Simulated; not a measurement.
# Tl4Zr2Se6, r2SCAN: a self-consistent calculation at fixed positions

Program: an electronic-structure code (development build), plane waves with its own PAW datasets. The cell is a known structure type with other elements put in, at an estimated volume. It was generated, and needn't be a real material.

## Input

Lengths are in Å, energies in eV and positions fractional. Keys for the starting density, mixing and convergence are left out.

```yaml
crystal:
  lattice:
    - [8.002303, 0.0, 0.0]
    - [0.0, 3.808807, 0.0]
    - [-1.348912, 0.0, 10.336625]
  atoms:
    - { symbol: Tl, position: [0.06445, 0.25, 0.65805] }
    - { symbol: Tl, position: [0.93555, 0.75, 0.34195] }
    - { symbol: Tl, position: [0.74973, 0.25, 0.00293] }
    - { symbol: Tl, position: [0.25027, 0.75, 0.99707] }
    - { symbol: Zr, position: [0.4096, 0.25, 0.33423] }
    - { symbol: Zr, position: [0.5904, 0.75, 0.66577] }
    - { symbol: Se, position: [0.13036, 0.25, 0.19044] }
    - { symbol: Se, position: [0.86964, 0.75, 0.80956] }
    - { symbol: Se, position: [0.45271, 0.25, 0.78917] }
    - { symbol: Se, position: [0.54729, 0.75, 0.21083] }
    - { symbol: Se, position: [0.69076, 0.25, 0.51355] }
    - { symbol: Se, position: [0.30924, 0.75, 0.48645] }
kpoints:
  mp_grid: { grid: [3, 5, 2], shift: [0.0, 0.5, 0.5] }
magnetization:
  spin_polarized: false
scf:
  occupations: { method: fermi_dirac }
  lower_state_search: "off"
hamiltonian:
  pseudopotentials: { kind: paw }
  xc: r2scan
basis:
  ecutwfc: 500
```

## Result

- Free energy: -87105.4696 eV per cell, -7258.7891 eV per atom (its zero depends on the PAW datasets)
- Energy extrapolated to zero smearing: -87105.4685 eV per cell
- Valence electrons: 172
- k-points at the start of the run: 9
- Spin: not polarised

Electrons near each atom are the smooth valence density's integral over a sphere (radii in Å: Tl 1.40, Zr 1.40, Se 1.40). The spheres may overlap, only waves up to 11 Å⁻¹ are summed, and the values aren't ionic charges.

| Atom | Electrons |
|---|---|
| Tl 1 | 11.21 |
| Tl 2 | 11.21 |
| Tl 3 | 11.20 |
| Tl 4 | 11.20 |
| Zr 5 | 10.05 |
| Zr 6 | 10.05 |
| Se 7 | 15.16 |
| Se 8 | 15.16 |
| Se 9 | 15.18 |
| Se 10 | 15.18 |
| Se 11 | 15.26 |
| Se 12 | 15.26 |

Long-wave Fourier components of the smooth valence density, as its integral over the cell times exp(-iG·r), in electrons:

| h k l | d, Å | Re | Im |
|---|---|---|---|
| 0 0 1 | 10.337 | -12.1 | 0.00 |
| 1 0 0 | 7.935 | -15.6 | 0.00 |
| 1 0 -1 | 6.729 | 24.0 | 0.00 |
| 1 0 1 | 5.934 | -6.89 | 0.00 |
| 0 0 2 | 5.168 | -14.2 | 0.00 |
| 1 0 -2 | 4.612 | 3.11 | 0.00 |
| 1 0 2 | 4.095 | -4.30 | 0.00 |
| 2 0 0 | 3.967 | 1.50 | 0.00 |
| 2 0 -1 | 3.876 | 9.41 | 0.00 |
| 0 1 1 | 3.574 | 4.32 | 0.00 |
| 0 1 -1 | 3.574 | -4.32 | 0.00 |
| 2 0 1 | 3.553 | -16.8 | 0.00 |
| 0 0 3 | 3.446 | -15.6 | 0.00 |
| 1 1 0 | 3.434 | 0.19 | 0.00 |

This state isn't known to be the ground state.
